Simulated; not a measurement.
# RuSr2H6Rh4Yb2, PBE: a self-consistent calculation at fixed positions

Program: an electronic-structure code (development build), plane waves with its own PAW datasets. The cell is a stack of two films. It was generated, and needn't be a real material.

## Input

Lengths are in Å, energies in eV and positions fractional. Keys for the starting density, mixing and convergence are left out.

```yaml
crystal:
  lattice:
    - [5.141291, -0.111009, 0.004473]
    - [2.666782, -4.744756, 0.083438]
    - [0.008078, -0.169354, 9.598249]
  atoms:
    - { symbol: Ru, position: [0.457079, 0.491068, 0.231643] }
    - { symbol: Sr, position: [0.792514, 0.828368, 0.352275] }
    - { symbol: Sr, position: [0.125619, 0.15094, 0.11902] }
    - { symbol: H, position: [0.605967, 0.638944, 0.124401] }
    - { symbol: H, position: [0.762653, 0.355035, 0.33274] }
    - { symbol: H, position: [0.316732, 0.33403, 0.331755] }
    - { symbol: H, position: [0.143995, 0.63894, 0.13225] }
    - { symbol: H, position: [0.317421, 0.784998, 0.338407] }
    - { symbol: H, position: [0.61523, 0.193149, 0.128202] }
    - { symbol: Rh, position: [0.766309, 0.311026, 0.871455] }
    - { symbol: Rh, position: [0.770532, 0.823781, 0.875325] }
    - { symbol: Rh, position: [0.600547, 0.153466, 0.643479] }
    - { symbol: Rh, position: [0.269215, 0.318406, 0.86711] }
    - { symbol: Yb, position: [0.922806, 0.481166, 0.602549] }
    - { symbol: Yb, position: [0.269343, 0.807732, 0.70433] }
kpoints:
  mp_grid: { grid: [4, 4, 2], shift: [0.0, 0.5, 0.5] }
magnetization:
  spin_polarized: false
scf:
  occupations: { method: fermi_dirac }
  lower_state_search: "off"
hamiltonian:
  pseudopotentials: { kind: paw }
  xc: pbe
basis:
  ecutwfc: 420
```

## Result

- Free energy: -66265.5948 eV per cell, -4417.7063 eV per atom (its zero depends on the PAW datasets)
- Energy extrapolated to zero smearing: -66265.3323 eV per cell
- Valence electrons: 158
- k-points at the start of the run: 16
- Spin: not polarised

Electrons near each atom are the smooth valence density's integral over a sphere (radii in Å: Ru 1.40, Sr 1.40, H 0.66, Rh 1.40, Yb 1.40). The spheres may overlap, only waves up to 11 Å⁻¹ are summed, and the values aren't ionic charges.

| Atom | Electrons |
|---|---|
| Ru 1 | 15.67 |
| Sr 2 | 8.10 |
| Sr 3 | 8.15 |
| H 4 | 0.68 |
| H 5 | 0.70 |
| H 6 | 0.70 |
| H 7 | 0.68 |
| H 8 | 0.67 |
| H 9 | 0.66 |
| Rh 10 | 16.29 |
| Rh 11 | 16.17 |
| Rh 12 | 16.22 |
| Rh 13 | 16.35 |
| Yb 14 | 22.16 |
| Yb 15 | 22.08 |

Long-wave Fourier components of the smooth valence density, as its integral over the cell times exp(-iG·r), in electrons:

| h k l | d, Å | Re | Im |
|---|---|---|---|
| 0 0 1 | 9.594 | 2.30 | 50.4 |
| 0 0 2 | 4.797 | -32.4 | -5.60 |
| 0 1 0 | 4.684 | -16.8 | -8.57 |
| 1 1 0 | 4.587 | -1.96 | 4.22 |
| 1 0 0 | 4.427 | -1.63 | 9.23 |
| 0 1 1 | 4.268 | 7.33 | -5.40 |
| 1 1 1 | 4.167 | 5.89 | -6.35 |
| 0 1 -1 | 4.152 | 2.79 | -17.2 |
| 1 1 -1 | 4.110 | 1.37 | 11.3 |
| 1 0 -1 | 4.044 | -0.49 | -12.7 |
| 1 0 1 | 3.996 | -8.40 | 5.22 |
| 0 1 2 | 3.411 | -0.07 | -6.63 |
| 1 1 2 | 3.345 | -42.0 | -12.4 |
| 0 1 -2 | 3.294 | -1.08 | -15.8 |

This state isn't known to be the ground state.
